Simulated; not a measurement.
# CoS4Mo2, r2SCAN: a self-consistent calculation at fixed positions

Program: an electronic-structure code (development build), plane waves with its own PAW datasets. The cell is strained, with displaced atoms. It was generated, and needn't be a real material.

## Input

Lengths are in Å, energies in eV and positions fractional. Keys for the starting density, mixing and convergence are left out.

```yaml
crystal:
  lattice:
    - [0.007447, 3.35301, -0.017216]
    - [3.791437, -1.695229, 5.205973]
    - [2.904326, 0.033599, -5.18017]
  atoms:
    - { symbol: Co, position: [0.035908, 0.001261, 0.990007] }
    - { symbol: S, position: [0.380861, 0.719435, 0.029397] }
    - { symbol: S, position: [0.669119, 0.285993, 0.998211] }
    - { symbol: S, position: [0.092617, 0.19273, 0.437034] }
    - { symbol: S, position: [0.870828, 0.784933, 0.561799] }
    - { symbol: Mo, position: [0.231644, 0.511966, 0.294784] }
    - { symbol: Mo, position: [0.754336, 0.489037, 0.690939] }
kpoints:
  mp_grid: { grid: [6, 3, 4], shift: [0.0, 0.0, 0.5] }
magnetization:
  spin_polarized: true
scf:
  occupations: { method: fermi_dirac }
hamiltonian:
  pseudopotentials: { kind: paw }
  xc: r2scan
total_charge: 1
basis:
  ecutwfc: 500
```

## Result

- Free energy: -18706.5332 eV per cell, -2672.3619 eV per atom (its zero depends on the PAW datasets)
- Energy extrapolated to zero smearing: -18706.4947 eV per cell
- Valence electrons: 68
- k-points at the start of the run: 36
- Spin: collinear
- Total spin moment of the cell: about 2.7 μB

Electrons near each atom are the smooth valence density's integral over a sphere (radii in Å: Co 1.39, S 1.32, Mo 1.40). The spheres may overlap, only waves up to 11 Å⁻¹ are summed, and the values aren't ionic charges. The spin moments are the program's own, from other spheres that don't overlap.

| Atom | Electrons | Spin moment, μB |
|---|---|---|
| Co 1 | 16.28 | 2.28 |
| S 2 | 5.41 | 0.07 |
| S 3 | 5.50 | 0.06 |
| S 4 | 5.32 | 0.03 |
| S 5 | 5.49 | 0.03 |
| Mo 6 | 12.66 | 0.09 |
| Mo 7 | 12.52 | 0.01 |

Long-wave Fourier components of the smooth valence density, as its integral over the cell times exp(-iG·r), in electrons:

| h k l | d, Å | Re | Im |
|---|---|---|---|
| 0 1 0 | 5.852 | -7.07 | 0.17 |
| 0 0 1 | 5.400 | 8.46 | -0.21 |
| 0 1 -1 | 5.187 | 18.8 | -1.46 |
| 0 1 1 | 3.337 | 15.1 | 0.81 |
| 1 -1 0 | 3.224 | 11.3 | -2.17 |
| 1 0 0 | 3.222 | 14.6 | -1.78 |
| 0 2 -1 | 3.187 | 10.3 | -0.35 |
| 0 1 -2 | 2.966 | 20.3 | -3.27 |
| 1 -1 1 | 2.933 | 21.3 | -0.01 |
| 0 2 0 | 2.926 | 18.3 | -0.73 |
| 1 0 -1 | 2.905 | 20.5 | -3.55 |
| 0 0 2 | 2.700 | 8.12 | -0.21 |
| 1 0 1 | 2.647 | -7.80 | -2.83 |
| 1 -1 -1 | 2.629 | -7.22 | -3.29 |

This state isn't known to be the ground state.
